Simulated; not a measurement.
# Pt8Ti, r2SCAN: a self-consistent calculation at fixed positions

Program: an electronic-structure code (development build), plane waves with its own PAW datasets. The cell is strained, with displaced atoms. It was generated, and needn't be a real material.

## Input

Lengths are in Å, energies in eV and positions fractional. Keys for the starting density, mixing and convergence are left out.

```yaml
crystal:
  lattice:
    - [0.040968, -0.017248, 3.881114]
    - [4.176733, -4.257201, 2.002642]
    - [4.200863, 4.322298, -1.91526]
  atoms:
    - { symbol: Pt, position: [0.329941, 0.985779, 0.655859] }
    - { symbol: Pt, position: [0.346011, 0.327245, 0.978933] }
    - { symbol: Pt, position: [0.658499, 0.004413, 0.317613] }
    - { symbol: Pt, position: [0.695723, 0.652611, 0.009433] }
    - { symbol: Ti, position: [0.01782, 0.994878, 0.003163] }
    - { symbol: Pt, position: [0.026886, 0.30894, 0.342242] }
    - { symbol: Pt, position: [0.322678, 0.664235, 0.306862] }
    - { symbol: Pt, position: [0.973294, 0.681485, 0.679616] }
    - { symbol: Pt, position: [0.620747, 0.328914, 0.682186] }
kpoints:
  mp_grid: { grid: [5, 3, 3], shift: [0.5, 0.5, 0.0] }
magnetization:
  spin_polarized: false
scf:
  occupations: { method: fermi_dirac }
  lower_state_search: "off"
hamiltonian:
  pseudopotentials: { kind: paw }
  xc: r2scan
basis:
  ecutwfc: 500
```

## Result

- Free energy: -102801.9081 eV per cell, -11422.4342 eV per atom (its zero depends on the PAW datasets)
- Energy extrapolated to zero smearing: -102801.7773 eV per cell
- Valence electrons: 156
- k-points at the start of the run: 23
- Spin: not polarised

Electrons near each atom are the smooth valence density's integral over a sphere (radii in Å: Pt 1.40, Ti 1.40). The spheres may overlap, only waves up to 11 Å⁻¹ are summed, and the values aren't ionic charges.

| Atom | Electrons |
|---|---|
| Pt 1 | 17.13 |
| Pt 2 | 17.21 |
| Pt 3 | 17.14 |
| Pt 4 | 17.17 |
| Ti 5 | 10.96 |
| Pt 6 | 17.07 |
| Pt 7 | 17.06 |
| Pt 8 | 17.08 |
| Pt 9 | 17.16 |

Long-wave Fourier components of the smooth valence density, as its integral over the cell times exp(-iG·r), in electrons:

| h k l | d, Å | Re | Im |
|---|---|---|---|
| 0 0 1 | 6.034 | -0.96 | 0.30 |
| 0 1 0 | 5.941 | -2.43 | -0.43 |
| 0 1 -1 | 4.281 | -9.22 | 3.60 |
| 0 1 1 | 4.188 | -7.22 | -0.59 |
| 1 1 0 | 3.550 | -5.49 | 3.95 |
| 1 1 -1 | 3.546 | 1.65 | 2.21 |
| 1 0 0 | 3.522 | -5.83 | -2.52 |
| 1 0 -1 | 3.493 | -1.94 | 4.90 |
| 0 0 2 | 3.017 | -9.57 | -0.16 |
| 0 2 0 | 2.970 | -7.32 | -0.85 |
| 1 2 -1 | 2.735 | -7.86 | -4.86 |
| 1 1 1 | 2.730 | -4.45 | 0.81 |
| 1 0 1 | 2.730 | -3.46 | 0.89 |
| 1 1 -2 | 2.726 | -4.56 | -4.69 |

This state isn't known to be the ground state.
